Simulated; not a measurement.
# K2O2Cu, Hartree-Fock: a self-consistent calculation at fixed positions

Program: an electronic-structure code (development build), plane waves with its own PAW datasets. The cell is a known structure type with other elements put in, at an estimated volume. It was generated, and needn't be a real material.

## Input

Lengths are in Å, energies in eV and positions fractional. Keys for the starting density, mixing and convergence are left out.

```yaml
crystal:
  lattice:
    - [0.0, 4.07064064, 0.0]
    - [4.07064064, 0.0, 0.0]
    - [2.03532032, 2.03532032, -6.4225453]
  atoms:
    - { symbol: K, position: [0.3451, 0.3451, 0.3098] }
    - { symbol: K, position: [0.6549, 0.6549, 0.6902] }
    - { symbol: O, position: [0.1273, 0.1273, 0.7454] }
    - { symbol: O, position: [0.8727, 0.8727, 0.2546] }
    - { symbol: Cu, position: [0.0, 0.0, 0.0], spin: 1.0 }
kpoints:
  mp_grid: { grid: [5, 5, 3], shift: [0, 0, 0] }
magnetization:
  spin_polarized: true
scf:
  occupations: { method: fermi_dirac }
hamiltonian:
  pseudopotentials: { kind: paw }
  xc: hf
basis:
  ecutwfc: 420
```

## Result

- Free energy: -10748.2998 eV per cell, -2149.6600 eV per atom (its zero depends on the PAW datasets)
- Energy extrapolated to zero smearing: -10748.2998 eV per cell
- Valence electrons: 49
- k-points at the start of the run: 24
- Spin: collinear
- Total spin moment of the cell: about 1.0 μB

Electrons near each atom are the smooth valence density's integral over a sphere (radii in Å: K 1.40, O 0.95, Cu 1.40). The spheres may overlap, only waves up to 11 Å⁻¹ are summed, and the values aren't ionic charges. The spin moments are the program's own, from other spheres that don't overlap.

| Atom | Electrons | Spin moment, μB |
|---|---|---|
| K 1 | 7.82 | 0.00 |
| K 2 | 7.82 | 0.00 |
| O 3 | 5.85 | 0.09 |
| O 4 | 5.85 | 0.09 |
| Cu 5 | 20.11 | 0.88 |

Long-wave Fourier components of the smooth valence density, as its integral over the cell times exp(-iG·r), in electrons:

| h k l | d, Å | Re | Im |
|---|---|---|---|
| 0 0 1 | 6.423 | 11.5 | 0.00 |
| 0 1 0 | 3.881 | 16.4 | 0.00 |
| 0 1 1 | 3.881 | 16.4 | 0.00 |
| 1 0 0 | 3.881 | 16.4 | 0.00 |
| 1 0 1 | 3.881 | 16.4 | 0.00 |
| 0 0 2 | 3.211 | -3.16 | 0.00 |
| 0 1 2 | 2.950 | 17.2 | 0.00 |
| 0 1 -1 | 2.950 | 17.2 | 0.00 |
| 1 0 2 | 2.950 | 17.2 | 0.00 |
| 1 0 -1 | 2.950 | 17.2 | 0.00 |
| 1 1 1 | 2.878 | 32.9 | 0.00 |
| 1 -1 0 | 2.878 | 32.8 | 0.00 |
| 1 1 0 | 2.627 | 10.0 | 0.00 |
| 1 1 2 | 2.627 | 10.0 | 0.00 |

This state isn't known to be the ground state.
